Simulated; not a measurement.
# Sr2MnO4, r2SCAN: a self-consistent calculation at fixed positions

Program: an electronic-structure code (development build), plane waves with its own PAW datasets. The cell is a slab in vacuum. It was generated, and needn't be a real material.

## Input

Lengths are in Å, energies in eV and positions fractional. Keys for the starting density, mixing and convergence are left out.

```yaml
crystal:
  lattice:
    - [6.737521, 0.0, 0.0]
    - [1.100493, 3.530007, 0.0]
    - [0.0, 0.0, 16.577453]
  atoms:
    - { symbol: Sr, position: [0.76835, 0.609669, 0.083244] }
    - { symbol: Sr, position: [0.281545, 0.388775, 0.011397] }
    - { symbol: Mn, position: [0.13425, 0.926912, 0.146799], spin: 4.5 }
    - { symbol: O, position: [0.039461, 0.029736, 0.054568] }
    - { symbol: O, position: [0.141457, 0.373563, 0.160746] }
    - { symbol: O, position: [0.422922, 0.699776, 0.124415] }
    - { symbol: O, position: [0.835304, 0.064956, 0.200279] }
kpoints:
  mp_grid: { grid: [3, 5, 1], shift: [0.0, 0.0, 0.0] }
magnetization:
  spin_polarized: true
scf:
  occupations: { method: fermi_dirac, width: 0.0158 }
hamiltonian:
  pseudopotentials: { kind: paw }
  xc: r2scan
basis:
  ecutwfc: 500
```

## Result

- Free energy: -13289.3788 eV per cell, -1898.4827 eV per atom (its zero depends on the PAW datasets)
- Energy extrapolated to zero smearing: -13289.3786 eV per cell
- Valence electrons: 59
- k-points at the start of the run: 8
- Spin: collinear
- Total spin moment of the cell: about 3.0 μB

Electrons near each atom are the smooth valence density's integral over a sphere (radii in Å: Sr 1.40, Mn 1.40, O 0.95). The spheres may overlap, only waves up to 11 Å⁻¹ are summed, and the values aren't ionic charges. The spin moments are the program's own, from other spheres that don't overlap.

| Atom | Electrons | Spin moment, μB |
|---|---|---|
| Sr 1 | 8.11 | 0.02 |
| Sr 2 | 8.08 | 0.03 |
| Mn 3 | 16.25 | 2.19 |
| O 4 | 5.85 | 0.05 |
| O 5 | 5.77 | 0.10 |
| O 6 | 5.62 | 0.04 |
| O 7 | 5.39 | -0.60 |

Long-wave Fourier components of the smooth valence density, as its integral over the cell times exp(-iG·r), in electrons:

| h k l | d, Å | Re | Im |
|---|---|---|---|
| 0 0 1 | 16.578 | 41.6 | -34.4 |
| 0 0 2 | 8.289 | 6.26 | -40.6 |
| 1 0 0 | 6.432 | 15.2 | -13.4 |
| 1 0 1 | 5.997 | 2.92 | -22.3 |
| 1 0 -1 | 5.997 | 14.9 | 0.52 |
| 0 0 3 | 5.526 | -15.9 | -20.2 |
| 1 0 2 | 5.082 | -11.6 | -15.9 |
| 1 0 -2 | 5.082 | 5.82 | 7.92 |
| 1 0 3 | 4.191 | -12.5 | 0.35 |
| 1 0 -3 | 4.191 | -3.44 | 6.94 |
| 0 0 4 | 4.144 | -13.2 | 2.49 |
| 1 1 0 | 3.576 | 10.8 | -5.44 |
| 0 1 0 | 3.530 | 5.87 | 3.15 |
| 1 1 1 | 3.495 | 0.76 | -13.9 |

This state isn't known to be the ground state.
